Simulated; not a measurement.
# Ba2PdO3, revPBE0: a self-consistent calculation at fixed positions

Program: an electronic-structure code (development build), plane waves with its own PAW datasets. The cell matches entry 1000071 of the Crystallography Open Database, at 0.988 times its volume per atom.

## Input

Lengths are in Å, energies in eV and positions fractional. Keys for the starting density, mixing and convergence are left out.

```yaml
crystal:
  lattice:
    - [0.0, 0.0, 3.82073]
    - [0.0, -4.063547, 0.0]
    - [6.640612, 2.031773, -1.910365]
  atoms:
    - { symbol: Ba, position: [0.3539, 0.3539, 0.7078], spin: 0.0 }
    - { symbol: Ba, position: [0.6461, 0.6461, 0.2922], spin: 0.0 }
    - { symbol: Pd, position: [0.0, 0.0, 0.0], spin: 1.0 }
    - { symbol: O, position: [0.0, 0.5, 0.0], spin: 0.0 }
    - { symbol: O, position: [0.1519, 0.1519, 0.3038], spin: 0.0 }
    - { symbol: O, position: [0.8481, 0.8481, 0.6962], spin: 0.0 }
kpoints:
  mp_grid: { grid: [3, 3, 2], shift: [0, 0, 0] }
magnetization:
  spin_polarized: true
scf:
  occupations: { method: fermi_dirac }
hamiltonian:
  pseudopotentials: { kind: paw }
  xc: revpbe0
basis:
  ecutwfc: 420
```

## Result

The hybrid ran on the mesh above. Its free energy and density were then corrected to a 5×5×3 mesh, by adding the change that a revPBE run showed between the two meshes.

- Free energy: -20604.9607 eV per cell, -3434.1601 eV per atom (its zero depends on the PAW datasets)
- Valence electrons: 56
- k-points at the start of the run: 10
- Spin: collinear, with every site's spin moment under 0.01 μB

Electrons near each atom are the smooth valence density's integral over a sphere (radii in Å: Ba 1.40, Pd 1.40, O 0.95). The spheres may overlap, only waves up to 11 Å⁻¹ are summed, and the values aren't ionic charges.

| Atom | Electrons |
|---|---|
| Ba 1 | 7.42 |
| Ba 2 | 7.42 |
| Pd 3 | 17.63 |
| O 4 | 5.73 |
| O 5 | 5.67 |
| O 6 | 5.67 |

Long-wave Fourier components of the smooth valence density, as its integral over the cell times exp(-iG·r), in electrons:

| h k l | d, Å | Re | Im |
|---|---|---|---|
| 0 0 1 | 6.641 | 14.1 | 0.00 |
| 0 1 0 | 3.886 | 8.30 | 0.00 |
| 0 1 -1 | 3.886 | 8.30 | 0.00 |
| 1 0 0 | 3.672 | 18.4 | 0.00 |
| 1 0 -1 | 3.672 | 18.4 | 0.00 |
| 0 0 2 | 3.320 | 2.49 | 0.00 |
| 0 1 -2 | 2.994 | 4.59 | 0.00 |
| 0 1 1 | 2.994 | 4.59 | 0.00 |
| 1 0 1 | 2.893 | 12.9 | 0.00 |
| 1 0 -2 | 2.893 | 12.9 | 0.00 |
| 1 1 -1 | 2.784 | 21.2 | 0.00 |
| 1 -1 0 | 2.784 | 21.2 | 0.00 |
| 1 1 0 | 2.567 | 1.95 | 0.00 |
| 1 1 -2 | 2.567 | 1.95 | 0.00 |

This state isn't known to be the ground state.
